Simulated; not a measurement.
# CuO6IrBa2, BLYP: a self-consistent calculation at fixed positions

Program: an electronic-structure code (development build), plane waves with its own PAW datasets. The cell is a known structure type with other elements put in, then strained and with its atoms displaced. It was generated, and needn't be a real material.

## Input

Lengths are in Å, energies in eV and positions fractional. Keys for the starting density, mixing and convergence are left out.

```yaml
crystal:
  lattice:
    - [-0.000424, 5.40689, -0.051599]
    - [5.174863, -0.000424, 0.024793]
    - [2.568054, 2.743119, -4.107974]
  atoms:
    - { symbol: Cu, position: [0.972857, 0.962085, 0.053887] }
    - { symbol: O, position: [0.265025, 0.261222, 0.987895] }
    - { symbol: O, position: [0.265508, 0.737478, 0.979953] }
    - { symbol: O, position: [0.80664, 0.741977, 0.978864] }
    - { symbol: O, position: [0.769476, 0.284745, 0.985333] }
    - { symbol: Ir, position: [0.485529, 0.545509, 0.000168] }
    - { symbol: O, position: [0.28737, 0.272083, 0.454716] }
    - { symbol: O, position: [0.716755, 0.729071, 0.576003] }
    - { symbol: Ba, position: [0.750321, 0.269985, 0.496964] }
    - { symbol: Ba, position: [0.25208, 0.764704, 0.497264] }
kpoints:
  mp_grid: { grid: [4, 4, 5], shift: [0.5, 0.5, 0.0] }
magnetization:
  spin_polarized: false
scf:
  occupations: { method: methfessel_paxton, width: 0.0159 }
  lower_state_search: "off"
hamiltonian:
  pseudopotentials: { kind: paw }
  xc: blyp
basis:
  ecutwfc: 420
```

## Result

- Free energy: -33942.4255 eV per cell, -3394.2426 eV per atom (its zero depends on the PAW datasets)
- Energy extrapolated to zero smearing: -33942.4255 eV per cell
- Valence electrons: 92
- k-points at the start of the run: 40
- Spin: not polarised

Electrons near each atom are the smooth valence density's integral over a sphere (radii in Å: Cu 1.40, O 0.95, Ir 1.40, Ba 1.40). The spheres may overlap, only waves up to 11 Å⁻¹ are summed, and the values aren't ionic charges.

| Atom | Electrons |
|---|---|
| Cu 1 | 19.48 |
| O 2 | 5.76 |
| O 3 | 6.21 |
| O 4 | 5.84 |
| O 5 | 5.74 |
| Ir 6 | 18.38 |
| O 7 | 5.78 |
| O 8 | 5.95 |
| Ba 9 | 7.55 |
| Ba 10 | 7.56 |

Long-wave Fourier components of the smooth valence density, as its integral over the cell times exp(-iG·r), in electrons:

| h k l | d, Å | Re | Im |
|---|---|---|---|
| 1 0 1 | 4.552 | 3.32 | -3.68 |
| 1 0 0 | 4.472 | 2.65 | 1.46 |
| 0 1 0 | 4.393 | 0.01 | 7.35 |
| 0 1 1 | 4.356 | -0.78 | 1.82 |
| 0 0 1 | 4.094 | 27.5 | -2.44 |
| 1 -1 0 | 3.738 | 26.5 | 0.41 |
| 1 1 1 | 3.738 | 27.0 | -0.72 |
| 1 -1 1 | 2.789 | 18.8 | -2.16 |
| 1 1 2 | 2.769 | 20.2 | -3.74 |
| 1 1 0 | 2.752 | 19.2 | 3.76 |
| 1 -1 -1 | 2.733 | 19.2 | 5.46 |
| 2 0 1 | 2.703 | 20.4 | 4.33 |
| 0 2 1 | 2.587 | 17.5 | -4.93 |
| 1 0 2 | 2.455 | 8.51 | -7.80 |

This state isn't known to be the ground state.
